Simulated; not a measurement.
# InKRb2F6, PBE: a self-consistent calculation at fixed positions

Program: an electronic-structure code (development build), plane waves with its own PAW datasets. The cell is strained, with displaced atoms. It was generated, and needn't be a real material.

## Input

Lengths are in Å, energies in eV and positions fractional. Keys for the starting density, mixing and convergence are left out.

```yaml
crystal:
  lattice:
    - [0.088706, 6.745864, 0.016425]
    - [6.455646, 0.088706, 0.207801]
    - [3.124915, 3.405645, -4.339188]
  atoms:
    - { symbol: In, position: [0.99008, 0.988678, 0.996816] }
    - { symbol: K, position: [0.528493, 0.524015, 0.991803] }
    - { symbol: Rb, position: [0.755864, 0.247385, 0.49338] }
    - { symbol: Rb, position: [0.217874, 0.752387, 0.521718] }
    - { symbol: F, position: [0.24239, 0.799179, 0.022467] }
    - { symbol: F, position: [0.804098, 0.735053, 0.991932] }
    - { symbol: F, position: [0.720227, 0.173222, 0.024244] }
    - { symbol: F, position: [0.197648, 0.252613, 0.006995] }
    - { symbol: F, position: [0.198381, 0.18508, 0.599457] }
    - { symbol: F, position: [0.797815, 0.76946, 0.444485] }
kpoints:
  mp_grid: { grid: [4, 4, 4], shift: [0.0, 0.0, 0.5] }
magnetization:
  spin_polarized: false
scf:
  occupations: { method: fermi_dirac }
  lower_state_search: "off"
hamiltonian:
  pseudopotentials: { kind: paw }
  xc: pbe
basis:
  ecutwfc: 420
```

## Result

- Free energy: -18529.7820 eV per cell, -1852.9782 eV per atom (its zero depends on the PAW datasets)
- Energy extrapolated to zero smearing: -18529.7820 eV per cell
- Valence electrons: 82
- k-points at the start of the run: 32
- Spin: not polarised

Electrons near each atom are the smooth valence density's integral over a sphere (radii in Å: In 1.40, K 1.40, Rb 1.40, F 0.96). The spheres may overlap, only waves up to 11 Å⁻¹ are summed, and the values aren't ionic charges.

| Atom | Electrons |
|---|---|
| In 1 | 12.18 |
| K 2 | 7.92 |
| Rb 3 | 7.44 |
| Rb 4 | 7.45 |
| F 5 | 6.71 |
| F 6 | 6.72 |
| F 7 | 6.70 |
| F 8 | 6.67 |
| F 9 | 6.83 |
| F 10 | 6.73 |

Long-wave Fourier components of the smooth valence density, as its integral over the cell times exp(-iG·r), in electrons:

| h k l | d, Å | Re | Im |
|---|---|---|---|
| 0 1 0 | 5.386 | 11.3 | 2.72 |
| 1 0 0 | 5.382 | 12.4 | 1.92 |
| 1 0 1 | 5.363 | 7.99 | 1.38 |
| 0 1 1 | 5.063 | 8.28 | 1.25 |
| 1 1 1 | 4.722 | 15.7 | -0.40 |
| 1 -1 0 | 4.598 | 16.8 | -3.86 |
| 0 0 1 | 4.444 | 18.6 | 0.80 |
| 2 0 1 | 3.372 | 13.2 | -1.67 |
| 1 1 0 | 3.321 | 11.9 | 0.31 |
| 1 -1 1 | 3.268 | 12.6 | 4.15 |
| 0 2 1 | 3.222 | 14.0 | 0.08 |
| 1 1 2 | 3.158 | 10.3 | -0.06 |
| 1 -1 -1 | 3.128 | 11.4 | -1.98 |
| 2 1 1 | 2.890 | -5.36 | 2.59 |

This state isn't known to be the ground state.
